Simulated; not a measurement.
# Fe6Ga6Sc, r2SCAN: a self-consistent calculation at fixed positions

Program: an electronic-structure code (development build), plane waves with its own PAW datasets. The cell is strained, with displaced atoms. It was generated, and needn't be a real material.

## Input

Lengths are in Å, energies in eV and positions fractional. Keys for the starting density, mixing and convergence are left out.

```yaml
crystal:
  lattice:
    - [-0.035123, 0.042259, 5.106614]
    - [4.277869, -4.362265, 2.487416]
    - [4.288474, 4.338265, -2.546533]
  atoms:
    - { symbol: Fe, position: [0.493228, 0.736438, 0.747292] }
    - { symbol: Fe, position: [0.477783, 0.242857, 0.24114] }
    - { symbol: Ga, position: [0.348079, 0.191902, 0.846789] }
    - { symbol: Ga, position: [0.638428, 0.830053, 0.181198] }
    - { symbol: Ga, position: [0.005751, 0.362708, 0.363703] }
    - { symbol: Ga, position: [0.008157, 0.656171, 0.641443] }
    - { symbol: Sc, position: [0.004812, 0.006003, 0.039437] }
    - { symbol: Ga, position: [0.325382, 0.665555, 0.316553] }
    - { symbol: Ga, position: [0.65375, 0.332352, 0.658997] }
    - { symbol: Fe, position: [0.509018, 0.997944, 0.534948] }
    - { symbol: Fe, position: [0.02057, 0.999421, 0.506116] }
    - { symbol: Fe, position: [0.497093, 0.513106, 0.006835] }
    - { symbol: Fe, position: [0.026862, 0.534949, 0.021496] }
kpoints:
  mp_grid: { grid: [4, 3, 3], shift: [0.5, 0.0, 0.0] }
magnetization:
  spin_polarized: false
scf:
  occupations: { method: gaussian, width: 0.0139 }
  lower_state_search: "off"
hamiltonian:
  pseudopotentials: { kind: paw }
  xc: r2scan
basis:
  ecutwfc: 500
```

## Result

- Free energy: -51793.5009 eV per cell, -3984.1155 eV per atom (its zero depends on the PAW datasets)
- Energy extrapolated to zero smearing: -51793.4992 eV per cell
- Valence electrons: 185
- k-points at the start of the run: 18
- Spin: not polarised

Electrons near each atom are the smooth valence density's integral over a sphere (radii in Å: Fe 1.40, Ga 1.40, Sc 1.40). The spheres may overlap, only waves up to 11 Å⁻¹ are summed, and the values aren't ionic charges.

| Atom | Electrons |
|---|---|
| Fe 1 | 15.81 |
| Fe 2 | 15.82 |
| Ga 3 | 12.26 |
| Ga 4 | 12.27 |
| Ga 5 | 12.16 |
| Ga 6 | 12.21 |
| Sc 7 | 9.42 |
| Ga 8 | 12.39 |
| Ga 9 | 12.15 |
| Fe 10 | 15.86 |
| Fe 11 | 15.75 |
| Fe 12 | 15.94 |
| Fe 13 | 15.87 |

Long-wave Fourier components of the smooth valence density, as its integral over the cell times exp(-iG·r), in electrons:

| h k l | d, Å | Re | Im |
|---|---|---|---|
| 0 1 0 | 6.135 | -6.90 | 4.34 |
| 0 0 1 | 6.102 | -4.73 | -2.79 |
| 1 0 0 | 4.441 | -21.8 | -8.49 |
| 1 0 -1 | 4.412 | -4.97 | 1.32 |
| 1 1 -1 | 4.377 | -13.4 | 2.71 |
| 0 1 -1 | 4.371 | -20.9 | 0.11 |
| 1 1 0 | 4.359 | -4.08 | 5.97 |
| 0 1 1 | 4.283 | -34.2 | 3.40 |
| 1 -1 0 | 3.132 | -3.96 | 0.12 |
| 1 -1 -1 | 3.106 | 5.81 | 1.80 |
| 1 0 1 | 3.104 | -10.4 | -7.44 |
| 1 1 -2 | 3.079 | -3.97 | 2.82 |
| 1 0 -2 | 3.075 | 12.1 | -2.44 |
| 1 2 -1 | 3.069 | -1.18 | 1.39 |

This state isn't known to be the ground state.
